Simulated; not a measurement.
# Pb2Ti2O6, r2SCAN +U: a self-consistent calculation at fixed positions

Program: an electronic-structure code (development build), plane waves with its own PAW datasets. The cell matches entry 2107526 of the Crystallography Open Database, at 1.018 times its volume per atom.

## Input

Lengths are in Å, energies in eV and positions fractional. Keys for the starting density, mixing and convergence are left out.

```yaml
crystal:
  lattice:
    - [3.9665959, 0.0, 4.06376166]
    - [0.0, 3.9665959, 0.0]
    - [3.9665959, 0.0, -4.06376166]
  atoms:
    - { symbol: Pb, position: [0.0, 0.0, 0.0] }
    - { symbol: Pb, position: [0.5, 0.0, 0.5] }
    - { symbol: Ti, position: [0.0125, 0.5, 0.4875] }
    - { symbol: Ti, position: [0.5125, 0.5, 0.9875] }
    - { symbol: O, position: [0.286, 0.5, 0.214] }
    - { symbol: O, position: [0.786, 0.5, 0.714] }
    - { symbol: O, position: [0.036, 0.0, 0.464] }
    - { symbol: O, position: [0.536, 0.0, 0.964] }
    - { symbol: O, position: [0.286, 0.5, 0.714] }
    - { symbol: O, position: [0.786, 0.5, 0.214] }
kpoints:
  mp_grid: { grid: [3, 5, 3], shift: [0.0, 0.0, 0.0] }
magnetization:
  spin_polarized: true
scf:
  occupations: { method: fermi_dirac }
hamiltonian:
  pseudopotentials: { kind: paw }
  xc: r2scan
  hubbard:
    projectors: all-electron-ortho-atomic
    sites: [{ species: Ti, l: d, u_eff: 4.89 }]
basis:
  ecutwfc: 500
```

## Result

- Free energy: -32263.6017 eV per cell, -3226.3602 eV per atom (its zero depends on the PAW datasets)
- Energy extrapolated to zero smearing: -32263.6017 eV per cell
- Valence electrons: 88
- k-points at the start of the run: 12
- Spin: collinear, with every site's spin moment under 0.01 μB

Electrons near each atom are the smooth valence density's integral over a sphere (radii in Å: Pb 1.40, Ti 1.40, O 0.95). The spheres may overlap, only waves up to 11 Å⁻¹ are summed, and the values aren't ionic charges.

| Atom | Electrons |
|---|---|
| Pb 1 | 11.77 |
| Pb 2 | 11.77 |
| Ti 3 | 11.63 |
| Ti 4 | 11.63 |
| O 5 | 5.74 |
| O 6 | 5.74 |
| O 7 | 5.75 |
| O 8 | 5.75 |
| O 9 | 5.75 |
| O 10 | 5.75 |

Long-wave Fourier components of the smooth valence density, as its integral over the cell times exp(-iG·r), in electrons:

| h k l | d, Å | Re | Im |
|---|---|---|---|
| 1 0 -1 | 4.064 | -7.30 | 7.13 |
| 0 1 0 | 3.967 | -8.51 | 0.00 |
| 1 0 1 | 3.967 | -8.51 | 0.00 |
| 0 0 2 | 2.838 | 19.5 | -1.73 |
| 1 1 -1 | 2.838 | 19.5 | 1.73 |
| 1 -1 -1 | 2.838 | 19.5 | 1.73 |
| 2 0 0 | 2.838 | 19.5 | 1.73 |
| 1 1 1 | 2.805 | 18.5 | 0.00 |
| 1 -1 1 | 2.805 | 18.5 | 0.00 |
| 0 1 2 | 2.308 | 19.6 | 7.94 |
| 0 1 -2 | 2.308 | 19.6 | -7.94 |
| 2 1 0 | 2.308 | 19.6 | -7.94 |
| 2 -1 0 | 2.308 | 19.6 | -7.94 |
| 2 0 -2 | 2.032 | 29.6 | -17.8 |

This state isn't known to be the ground state.
